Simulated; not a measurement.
# Fe6P2Se8, a composed functional: a self-consistent calculation at fixed positions

Program: an electronic-structure code (development build), plane waves with its own PAW datasets. The cell is a known structure type with other elements put in, at an estimated volume. It was generated, and needn't be a real material.

## Input

Lengths are in Å, energies in eV and positions fractional. Keys for the starting density, mixing and convergence are left out.

```yaml
crystal:
  lattice:
    - [7.727201, 0.0, 0.0]
    - [0.0, 6.687136, 0.0]
    - [0.0, 0.0, 6.406038]
  atoms:
    - { symbol: Fe, position: [0.0, 0.167, 0.5], spin: 4.0 }
    - { symbol: Fe, position: [0.5, 0.833, 0.0], spin: -4.0 }
    - { symbol: Fe, position: [0.249, 0.331, 0.0], spin: -4.0 }
    - { symbol: Fe, position: [0.251, 0.669, 0.5], spin: 4.0 }
    - { symbol: Fe, position: [0.751, 0.331, 0.0], spin: 4.0 }
    - { symbol: Fe, position: [0.749, 0.669, 0.5], spin: -4.0 }
    - { symbol: P, position: [0.0, 0.834, 0.0] }
    - { symbol: P, position: [0.5, 0.166, 0.5] }
    - { symbol: Se, position: [0.0, 0.832, 0.374] }
    - { symbol: Se, position: [0.5, 0.168, 0.874] }
    - { symbol: Se, position: [0.0, 0.167, 0.874] }
    - { symbol: Se, position: [0.5, 0.833, 0.374] }
    - { symbol: Se, position: [0.249, 0.332, 0.376] }
    - { symbol: Se, position: [0.251, 0.668, 0.876] }
    - { symbol: Se, position: [0.751, 0.332, 0.376] }
    - { symbol: Se, position: [0.749, 0.668, 0.876] }
kpoints:
  mp_grid: { grid: [3, 3, 3], shift: [0.0, 0.5, 0.5] }
magnetization:
  spin_polarized: true
scf:
  occupations: { method: fermi_dirac }
hamiltonian:
  pseudopotentials: { kind: paw }
  xc: { exchange: pbe, correlation: pbe }
basis:
  ecutwfc: 420
```

## Result

- Free energy: -72145.5183 eV per cell, -4509.0949 eV per atom (its zero depends on the PAW datasets)
- Energy extrapolated to zero smearing: -72145.2723 eV per cell
- Valence electrons: 234
- k-points at the start of the run: 14
- Spin: collinear

Electrons near each atom are the smooth valence density's integral over a sphere (radii in Å: Fe 1.40, P 1.39, Se 1.40). The spheres may overlap, only waves up to 11 Å⁻¹ are summed, and the values aren't ionic charges. The spin moments are the program's own, from other spheres that don't overlap.

| Atom | Electrons | Spin moment, μB |
|---|---|---|
| Fe 1 | 15.65 | 2.53 |
| Fe 2 | 15.65 | -2.53 |
| Fe 3 | 15.62 | -2.54 |
| Fe 4 | 15.62 | 2.54 |
| Fe 5 | 15.62 | 2.53 |
| Fe 6 | 15.62 | -2.53 |
| P 7 | 4.54 | 0.01 |
| P 8 | 4.54 | -0.01 |
| Se 9 | 15.25 | 0.01 |
| Se 10 | 15.25 | -0.01 |
| Se 11 | 15.27 | 0.01 |
| Se 12 | 15.27 | -0.01 |
| Se 13 | 15.25 | 0.00 |
| Se 14 | 15.25 | 0.00 |
| Se 15 | 15.25 | 0.01 |
| Se 16 | 15.25 | -0.01 |

Long-wave Fourier components of the smooth valence density, as its integral over the cell times exp(-iG·r), in electrons:

| h k l | d, Å | Re | Im |
|---|---|---|---|
| 0 1 0 | 6.687 | -9.91 | 0.00 |
| 1 1 0 | 5.057 | 0.00 | -19.0 |
| 1 -1 0 | 5.057 | 0.00 | 18.9 |
| 1 0 1 | 4.932 | -21.1 | -0.24 |
| 1 0 -1 | 4.932 | -21.1 | 0.24 |
| 0 1 1 | 4.626 | 0.35 | -18.2 |
| 0 1 -1 | 4.626 | -0.35 | -18.2 |
| 1 1 1 | 3.969 | -10.2 | 0.21 |
| 1 1 -1 | 3.969 | -10.2 | -0.21 |
| 1 -1 1 | 3.969 | -10.2 | 0.19 |
| 1 -1 -1 | 3.969 | -10.2 | -0.19 |
| 2 0 0 | 3.864 | -20.6 | 0.00 |
| 2 1 0 | 3.345 | 83.5 | 0.00 |
| 2 -1 0 | 3.345 | 83.5 | 0.00 |

This state isn't known to be the ground state.
